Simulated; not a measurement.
# Au4Y6, PBE: a self-consistent calculation at fixed positions

Program: an electronic-structure code (development build), plane waves with its own PAW datasets. The cell is strained, with displaced atoms. It was generated, and needn't be a real material.

## Input

Lengths are in Å, energies in eV and positions fractional. Keys for the starting density, mixing and convergence are left out.

```yaml
crystal:
  lattice:
    - [8.355564, 0.031075, 0.027356]
    - [0.031075, 8.169244, 0.016581]
    - [0.013262, 0.008038, 3.909445]
  atoms:
    - { symbol: Au, position: [0.635172, 0.136329, 0.007325] }
    - { symbol: Au, position: [0.867013, 0.628334, 0.000549] }
    - { symbol: Au, position: [0.357806, 0.855767, 0.999226] }
    - { symbol: Au, position: [0.138732, 0.362748, 0.006822] }
    - { symbol: "Y", position: [0.000625, 0.999756, 0.987871] }
    - { symbol: "Y", position: [0.489505, 0.485705, 0.002347] }
    - { symbol: "Y", position: [0.166893, 0.660196, 0.490921] }
    - { symbol: "Y", position: [0.352429, 0.168079, 0.488285] }
    - { symbol: "Y", position: [0.833581, 0.342508, 0.497248] }
    - { symbol: "Y", position: [0.661911, 0.847595, 0.496088] }
kpoints:
  mp_grid: { grid: [2, 3, 5], shift: [0.5, 0.5, 0.5] }
magnetization:
  spin_polarized: false
scf:
  occupations: { method: methfessel_paxton, width: 0.059 }
  lower_state_search: "off"
hamiltonian:
  pseudopotentials: { kind: paw }
  xc: pbe
basis:
  ecutwfc: 420
```

## Result

- Free energy: -75696.3530 eV per cell, -7569.6353 eV per atom (its zero depends on the PAW datasets)
- Energy extrapolated to zero smearing: -75696.3529 eV per cell
- Valence electrons: 142
- k-points at the start of the run: 15
- Spin: not polarised

Electrons near each atom are the smooth valence density's integral over a sphere (radii in Å: Au 1.40, Y 1.40). The spheres may overlap, only waves up to 11 Å⁻¹ are summed, and the values aren't ionic charges.

| Atom | Electrons |
|---|---|
| Au 1 | 17.90 |
| Au 2 | 17.84 |
| Au 3 | 17.86 |
| Au 4 | 17.86 |
| Y 5 | 8.77 |
| Y 6 | 8.82 |
| Y 7 | 8.80 |
| Y 8 | 8.80 |
| Y 9 | 8.79 |
| Y 10 | 8.76 |

Long-wave Fourier components of the smooth valence density, as its integral over the cell times exp(-iG·r), in electrons:

| h k l | d, Å | Re | Im |
|---|---|---|---|
| 1 0 0 | 8.355 | -0.73 | -1.14 |
| 0 1 0 | 8.169 | -1.39 | -1.40 |
| 1 1 0 | 5.863 | -19.3 | 2.88 |
| 1 -1 0 | 5.819 | -22.4 | -0.45 |
| 2 0 0 | 4.178 | -7.29 | 1.35 |
| 0 2 0 | 4.085 | -6.39 | 1.56 |
| 0 0 1 | 3.909 | 43.4 | -2.02 |
| 2 1 0 | 3.731 | -20.9 | -4.21 |
| 2 -1 0 | 3.708 | 22.0 | -0.95 |
| 1 2 0 | 3.680 | 23.6 | 2.04 |
| 1 -2 0 | 3.659 | -19.2 | 3.61 |
| 1 0 1 | 3.550 | 0.76 | -0.78 |
| 1 0 -1 | 3.532 | 1.44 | -2.07 |
| 0 1 1 | 3.532 | -1.83 | 0.21 |

This state isn't known to be the ground state.
